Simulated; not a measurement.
# TmPd3, PBE: a self-consistent calculation at fixed positions

Program: an electronic-structure code (development build), plane waves with its own PAW datasets. The cell matches entry 1522421 of the Crystallography Open Database, at 0.969 times its volume per atom.

## Input

Lengths are in Å, energies in eV and positions fractional. Keys for the starting density, mixing and convergence are left out.

```yaml
crystal:
  lattice:
    - [4.01311345, 0.0, 0.0]
    - [0.0, 4.01311345, 0.0]
    - [0.0, 0.0, 4.01311345]
  atoms:
    - { symbol: Tm, position: [0.0, 0.0, 0.0], spin: 2.0 }
    - { symbol: Pd, position: [0.0, 0.5, 0.5], spin: 1.0 }
    - { symbol: Pd, position: [0.5, 0.0, 0.5], spin: 1.0 }
    - { symbol: Pd, position: [0.5, 0.5, 0.0], spin: 1.0 }
kpoints:
  mp_grid: { grid: [5, 5, 5], shift: [0.0, 0.0, 0.0] }
magnetization:
  spin_polarized: true
scf:
  occupations: { method: methfessel_paxton, width: 0.0935 }
hamiltonian:
  pseudopotentials: { kind: paw }
  xc: pbe
basis:
  ecutwfc: 420
```

## Result

- Free energy: -33832.7088 eV per cell, -8458.1772 eV per atom (its zero depends on the PAW datasets)
- Energy extrapolated to zero smearing: -33832.7100 eV per cell
- Valence electrons: 77
- k-points at the start of the run: 63 (the crystal's symmetry wasn't imposed)
- Spin: collinear
- Total spin moment of the cell: about 1.8 μB

Electrons near each atom are the smooth valence density's integral over a sphere (radii in Å: Tm 1.40, Pd 1.40). The spheres may overlap, only waves up to 11 Å⁻¹ are summed, and the values aren't ionic charges. The spin moments are the program's own, from other spheres that don't overlap.

| Atom | Electrons | Spin moment, μB |
|---|---|---|
| Tm 1 | 21.06 | 1.66 |
| Pd 2 | 17.41 | 0.06 |
| Pd 3 | 17.41 | 0.05 |
| Pd 4 | 17.41 | 0.05 |

Long-wave Fourier components of the smooth valence density, as its integral over the cell times exp(-iG·r), in electrons:

| h k l | d, Å | Re | Im |
|---|---|---|---|
| 0 0 1 | 4.013 | 4.10 | 0.00 |
| 0 1 0 | 4.013 | 4.10 | 0.00 |
| 1 0 0 | 4.013 | 4.09 | 0.00 |
| 0 1 1 | 2.838 | 4.05 | 0.00 |
| 0 1 -1 | 2.838 | 4.04 | 0.00 |
| 1 0 1 | 2.838 | 4.05 | 0.00 |
| 1 0 -1 | 2.838 | 4.05 | 0.00 |
| 1 1 0 | 2.838 | 4.05 | 0.00 |
| 1 -1 0 | 2.838 | 4.05 | 0.00 |
| 1 1 1 | 2.317 | 40.2 | 0.00 |
| 1 1 -1 | 2.317 | 40.2 | 0.00 |
| 1 -1 1 | 2.317 | 40.2 | 0.00 |
| 1 -1 -1 | 2.317 | 40.2 | 0.00 |
| 0 0 2 | 2.007 | 33.8 | 0.00 |

This state isn't known to be the ground state. An open f shell has many self-consistent states, and a run often ends in a higher one.
